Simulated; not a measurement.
# As4, PBE: a self-consistent calculation at fixed positions

Program: an electronic-structure code (development build), plane waves with its own PAW datasets. The cell is strained, with displaced atoms. It was generated, and needn't be a real material.

## Input

Lengths are in Å, energies in eV and positions fractional. Keys for the starting density, mixing and convergence are left out.

```yaml
crystal:
  lattice:
    - [5.576345, 3.332935, -0.032978]
    - [-1.816375, 3.259484, -0.103986]
    - [0.011997, -2.278345, 3.490462]
  atoms:
    - { symbol: As, position: [0.137359, 0.342092, 0.679142] }
    - { symbol: As, position: [0.606525, 0.809843, 0.656119] }
    - { symbol: As, position: [0.394458, 0.143984, 0.314922] }
    - { symbol: As, position: [0.88436, 0.650708, 0.339884] }
kpoints:
  mp_grid: { grid: [3, 6, 5], shift: [0.5, 0.5, 0.0] }
magnetization:
  spin_polarized: false
scf:
  occupations: { method: fermi_dirac }
  lower_state_search: "off"
hamiltonian:
  pseudopotentials: { kind: paw }
  xc: pbe
basis:
  ecutwfc: 420
```

## Result

- Free energy: -19424.1259 eV per cell, -4856.0315 eV per atom (its zero depends on the PAW datasets)
- Energy extrapolated to zero smearing: -19424.1167 eV per cell
- Valence electrons: 60
- k-points at the start of the run: 45
- Spin: not polarised

Electrons near each atom are the smooth valence density's integral over a sphere (radii in Å: As 1.40). The spheres may overlap, only waves up to 11 Å⁻¹ are summed, and the values aren't ionic charges.

| Atom | Electrons |
|---|---|
| As 1 | 14.06 |
| As 2 | 14.17 |
| As 3 | 14.18 |
| As 4 | 14.05 |

Long-wave Fourier components of the smooth valence density, as its integral over the cell times exp(-iG·r), in electrons:

| h k l | d, Å | Re | Im |
|---|---|---|---|
| 1 0 0 | 6.176 | -2.32 | -1.20 |
| 1 0 -1 | 3.490 | -1.06 | -1.70 |
| 0 0 1 | 3.429 | -20.7 | -0.31 |
| 0 1 -1 | 3.353 | 1.64 | -0.20 |
| 0 1 0 | 3.199 | -1.50 | 1.23 |
| 1 1 -1 | 3.169 | 9.12 | 0.22 |
| 2 0 0 | 3.088 | 4.43 | 0.03 |
| 1 -1 0 | 3.010 | 6.71 | -0.78 |
| 1 -1 1 | 2.765 | -35.7 | 3.73 |
| 2 0 -1 | 2.757 | -34.6 | 3.04 |
| 1 1 0 | 2.697 | -35.4 | -1.61 |
| 1 0 1 | 2.668 | 2.16 | -0.94 |
| 2 1 -1 | 2.480 | 3.42 | -1.45 |
| 2 -1 0 | 2.388 | 1.81 | -0.40 |

This state isn't known to be the ground state.
